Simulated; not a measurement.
# Y2O4Cu2, PBEsol +U: a self-consistent calculation at fixed positions

Program: an electronic-structure code (development build), plane waves with its own PAW datasets. The cell matches entry 1531596 of the Crystallography Open Database, at 0.985 times its volume per atom.

## Input

Lengths are in Å, energies in eV and positions fractional. Keys for the starting density, mixing and convergence are left out.

```yaml
crystal:
  lattice:
    - [3.52124035, 0.0, 0.0]
    - [-1.76062017, 3.04947952, 0.0]
    - [0.0, 0.0, 11.34673855]
  atoms:
    - { symbol: "Y", position: [0.0, 0.0, 0.0] }
    - { symbol: "Y", position: [0.0, 0.0, 0.5] }
    - { symbol: O, position: [0.3333, 0.6667, 0.0905] }
    - { symbol: O, position: [0.6666, 0.3333, 0.5905] }
    - { symbol: O, position: [0.3333, 0.6667, 0.4095] }
    - { symbol: O, position: [0.6667, 0.3334, 0.9095] }
    - { symbol: Cu, position: [0.3333, 0.6667, 0.25] }
    - { symbol: Cu, position: [0.6666, 0.3333, 0.75] }
kpoints:
  mp_grid: { grid: [6, 6, 2], shift: [0.0, 0.0, 0.0] }
magnetization:
  spin_polarized: true
scf:
  occupations: { method: fermi_dirac }
hamiltonian:
  pseudopotentials: { kind: paw }
  xc: pbesol
  hubbard: { projectors: atomic, sites: [{ species: Cu, l: d, u_eff: 5.96 }] }
basis:
  ecutwfc: 420
```

## Result

- Free energy: -23018.9615 eV per cell, -2877.3702 eV per atom (its zero depends on the PAW datasets)
- Energy extrapolated to zero smearing: -23018.9615 eV per cell
- Valence electrons: 84
- k-points at the start of the run: 40
- Spin: collinear, with every site's spin moment under 0.01 μB

Electrons near each atom are the smooth valence density's integral over a sphere (radii in Å: Y 1.40, O 0.95, Cu 1.40). The spheres may overlap, only waves up to 11 Å⁻¹ are summed, and the values aren't ionic charges.

| Atom | Electrons |
|---|---|
| Y 1 | 9.06 |
| Y 2 | 9.06 |
| O 3 | 5.73 |
| O 4 | 5.74 |
| O 5 | 5.74 |
| O 6 | 5.73 |
| Cu 7 | 19.14 |
| Cu 8 | 19.14 |

Long-wave Fourier components of the smooth valence density, as its integral over the cell times exp(-iG·r), in electrons:

| h k l | d, Å | Re | Im |
|---|---|---|---|
| 0 0 2 | 5.673 | -8.41 | 0.00 |
| 1 0 0 | 3.050 | -13.1 | -0.01 |
| 1 -1 0 | 3.050 | -13.1 | -0.01 |
| 0 1 0 | 3.050 | -13.1 | 0.00 |
| 1 0 1 | 2.945 | -33.3 | -0.01 |
| 1 0 -1 | 2.945 | 33.3 | 0.01 |
| 1 -1 1 | 2.945 | 33.3 | 0.01 |
| 1 -1 -1 | 2.945 | -33.3 | -0.01 |
| 0 1 1 | 2.945 | 33.3 | 0.00 |
| 0 1 -1 | 2.945 | -33.3 | 0.00 |
| 0 0 4 | 2.837 | 27.3 | 0.00 |
| 1 0 2 | 2.686 | 19.5 | 0.01 |
| 1 0 -2 | 2.686 | 19.5 | 0.00 |
| 1 -1 2 | 2.686 | 19.5 | 0.00 |

This state isn't known to be the ground state.
